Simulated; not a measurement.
# Ti3Co5, r2SCAN: a self-consistent calculation at fixed positions

Program: an electronic-structure code (development build), plane waves with its own PAW datasets. The system is an isolated atom, molecule or cluster in a periodic box.

## Input

Lengths are in Å, energies in eV and positions fractional. Keys for the starting density, mixing and convergence are left out.

```yaml
crystal:
  lattice:
    - [15.615468, 0.0, 0.0]
    - [0.0, 15.615468, 0.0]
    - [0.0, 0.0, 15.615468]
  atoms:
    - { symbol: Ti, position: [0.5, 0.5, 0.5] }
    - { symbol: Co, position: [0.407282375, 0.592717625, 0.592717625] }
    - { symbol: Co, position: [0.592717625, 0.592717625, 0.592717625] }
    - { symbol: Co, position: [0.407282375, 0.407282375, 0.592717625] }
    - { symbol: Ti, position: [0.5, 0.314564751, 0.5] }
    - { symbol: Co, position: [0.592717625, 0.592717625, 0.407282375] }
    - { symbol: Ti, position: [0.5, 0.685435249, 0.5] }
    - { symbol: Co, position: [0.592717625, 0.407282375, 0.407282375] }
kpoints:
  mp_grid: { grid: [1, 1, 1], shift: [0.0, 0.0, 0.0] }
magnetization:
  spin_polarized: false
scf:
  occupations: { method: gaussian, width: 0.039 }
  lower_state_search: "off"
hamiltonian:
  pseudopotentials: { kind: paw }
  xc: r2scan
basis:
  ecutwfc: 500
```

## Result

- Free energy: -33145.8984 eV per cell, -4143.2373 eV per atom (its zero depends on the PAW datasets)
- Energy extrapolated to zero smearing: -33145.8850 eV per cell
- Valence electrons: 121
- k-points at the start of the run: 1
- Spin: not polarised

Electrons near each atom are the smooth valence density's integral over a sphere (radii in Å: Ti 1.40, Co 1.39). The spheres may overlap, only waves up to 11 Å⁻¹ are summed, and the values aren't ionic charges.

| Atom | Electrons |
|---|---|
| Ti 1 | 10.84 |
| Co 2 | 16.21 |
| Co 3 | 16.18 |
| Co 4 | 16.21 |
| Ti 5 | 10.57 |
| Co 6 | 16.21 |
| Ti 7 | 10.66 |
| Co 8 | 16.21 |

Long-wave Fourier components of the smooth valence density, as its integral over the cell times exp(-iG·r), in electrons:

| h k l | d, Å | Re | Im |
|---|---|---|---|
| 0 0 1 | 15.616 | -105 | 9.23 |
| 0 1 0 | 15.616 | -91.3 | 9.22 |
| 1 0 0 | 15.616 | -105 | 9.23 |
| 0 1 1 | 11.042 | 73.6 | -15.2 |
| 0 1 -1 | 11.042 | 83.6 | -0.05 |
| 1 0 1 | 11.042 | 107 | -15.3 |
| 1 0 -1 | 11.042 | 77.0 | 0.00 |
| 1 1 0 | 11.042 | 73.6 | -15.2 |
| 1 -1 0 | 11.042 | 83.6 | 0.05 |
| 1 1 1 | 9.016 | -72.0 | 16.1 |
| 1 1 -1 | 9.016 | -55.7 | 9.00 |
| 1 -1 1 | 9.016 | -88.6 | 8.94 |
| 1 -1 -1 | 9.016 | -55.7 | -9.00 |
| 0 0 2 | 7.808 | 64.7 | -14.9 |

This state isn't known to be the ground state.
